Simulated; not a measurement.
# La2Ni2Ge2H2, PBE: a self-consistent calculation at fixed positions

Program: an electronic-structure code (development build), plane waves with its own PAW datasets. The cell is a known structure type with other elements put in, at an estimated volume. It was generated, and needn't be a real material.

## Input

Lengths are in Å, energies in eV and positions fractional. Keys for the starting density, mixing and convergence are left out.

```yaml
crystal:
  lattice:
    - [4.113308, 0.0, 0.0]
    - [0.0, 4.113308, 0.0]
    - [0.0, 0.0, 7.980465]
  atoms:
    - { symbol: La, position: [0.25, 0.25, 0.15473] }
    - { symbol: La, position: [0.75, 0.75, 0.84527] }
    - { symbol: Ni, position: [0.75, 0.25, 0.5] }
    - { symbol: Ni, position: [0.25, 0.75, 0.5] }
    - { symbol: Ge, position: [0.25, 0.25, 0.65441] }
    - { symbol: Ge, position: [0.75, 0.75, 0.34559] }
    - { symbol: H, position: [0.75, 0.25, 0.0] }
    - { symbol: H, position: [0.25, 0.75, 0.0] }
kpoints:
  mp_grid: { grid: [5, 5, 3], shift: [0.0, 0.0, 0.0] }
magnetization:
  spin_polarized: false
scf:
  occupations: { method: cold, width: 0.0152 }
  lower_state_search: "off"
hamiltonian:
  pseudopotentials: { kind: paw }
  xc: pbe
basis:
  ecutwfc: 420
```

## Result

- Free energy: -32806.6764 eV per cell, -4100.8345 eV per atom (its zero depends on the PAW datasets)
- Energy extrapolated to zero smearing: -32806.6762 eV per cell
- Valence electrons: 88
- k-points at the start of the run: 12
- Spin: not polarised

Electrons near each atom are the smooth valence density's integral over a sphere (radii in Å: La 1.40, Ni 1.38, Ge 1.40, H 0.66). The spheres may overlap, only waves up to 11 Å⁻¹ are summed, and the values aren't ionic charges.

| Atom | Electrons |
|---|---|
| La 1 | 8.19 |
| La 2 | 8.19 |
| Ni 3 | 17.66 |
| Ni 4 | 17.66 |
| Ge 5 | 13.08 |
| Ge 6 | 13.08 |
| H 7 | 0.68 |
| H 8 | 0.68 |

Long-wave Fourier components of the smooth valence density, as its integral over the cell times exp(-iG·r), in electrons:

| h k l | d, Å | Re | Im |
|---|---|---|---|
| 0 0 1 | 7.981 | -36.9 | 0.00 |
| 0 0 2 | 3.990 | 19.7 | 0.00 |
| 0 1 1 | 3.656 | 8.89 | 0.00 |
| 0 1 -1 | 3.656 | -8.89 | 0.00 |
| 1 0 1 | 3.656 | 8.89 | 0.00 |
| 1 0 -1 | 3.656 | -8.89 | 0.00 |
| 1 1 0 | 2.909 | 1.79 | 0.00 |
| 1 -1 0 | 2.909 | -1.79 | 0.00 |
| 0 1 2 | 2.864 | -24.3 | 0.00 |
| 0 1 -2 | 2.864 | 24.3 | 0.00 |
| 1 0 2 | 2.864 | -24.3 | 0.00 |
| 1 0 -2 | 2.864 | 24.3 | 0.00 |
| 1 1 1 | 2.733 | -18.0 | 0.00 |
| 1 1 -1 | 2.733 | -18.0 | 0.00 |

This state isn't known to be the ground state.
